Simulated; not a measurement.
# Lu2Si2Au2, a composed functional: a self-consistent calculation at fixed positions

Program: an electronic-structure code (development build), plane waves with its own PAW datasets. The cell is a known structure type with other elements put in, at an estimated volume, with no exact symmetry. It was generated, and needn't be a real material.

## Input

Lengths are in Å, energies in eV and positions fractional. Keys for the starting density, mixing and convergence are left out.

```yaml
crystal:
  lattice:
    - [2.05296985, 3.547399, -0.02527484]
    - [-2.05999645, 3.55145592, -0.03782446]
    - [0.02103146, -0.06105308, 6.92984951]
  atoms:
    - { symbol: Lu, position: [0.972244, 0.998104, 0.002314] }
    - { symbol: Lu, position: [0.951781, 0.039718, 0.411602] }
    - { symbol: Si, position: [0.365058, 0.318134, 0.294979] }
    - { symbol: Si, position: [0.331014, 0.447658, 0.707374] }
    - { symbol: Au, position: [0.630615, 0.738143, 0.259621] }
    - { symbol: Au, position: [0.610414, 0.657107, 0.817632] }
kpoints:
  mp_grid: { grid: [5, 5, 3], shift: [0.5, 0.5, 0.5] }
magnetization:
  spin_polarized: false
scf:
  occupations: { method: cold, width: 0.0128 }
  lower_state_search: "off"
hamiltonian:
  pseudopotentials: { kind: paw }
  xc: { exchange: rpw86, correlation: lyp }
basis:
  ecutwfc: 420
```

## Result

- Free energy: -57301.5950 eV per cell, -9550.2658 eV per atom (its zero depends on the PAW datasets)
- Energy extrapolated to zero smearing: -57301.5950 eV per cell
- Valence electrons: 96
- k-points at the start of the run: 38
- Spin: not polarised

Electrons near each atom are the smooth valence density's integral over a sphere (radii in Å: Lu 1.40, Si 1.40, Au 1.40). The spheres may overlap, only waves up to 11 Å⁻¹ are summed, and the values aren't ionic charges.

| Atom | Electrons |
|---|---|
| Lu 1 | 23.26 |
| Lu 2 | 23.71 |
| Si 3 | 4.71 |
| Si 4 | 4.78 |
| Au 5 | 18.69 |
| Au 6 | 18.56 |

Long-wave Fourier components of the smooth valence density, as the integral over the cell of the density times exp(-iG·r), in electrons:

| h k l | d, Å | Re | Im |
|---|---|---|---|
| 0 0 1 | 6.929 | 7.73 | -13.9 |
| 0 1 0 | 3.562 | 26.5 | 17.9 |
| 1 0 0 | 3.556 | 15.2 | 24.5 |
| 1 1 0 | 3.549 | 26.5 | -15.3 |
| 0 0 2 | 3.465 | 2.47 | 27.7 |
| 0 1 -1 | 3.186 | 1.11 | 23.3 |
| 1 1 -1 | 3.182 | -0.19 | -0.98 |
| 1 0 -1 | 3.168 | -4.71 | 11.1 |
| 1 0 1 | 3.159 | 4.98 | -7.40 |
| 0 1 1 | 3.150 | 0.62 | -7.43 |
| 1 1 1 | 3.136 | 5.07 | -4.49 |
| 1 1 -2 | 2.501 | 21.6 | 4.07 |
| 0 1 -2 | 2.501 | 30.2 | -24.5 |
| 1 0 -2 | 2.486 | 42.6 | -11.6 |

This state isn't known to be the ground state.
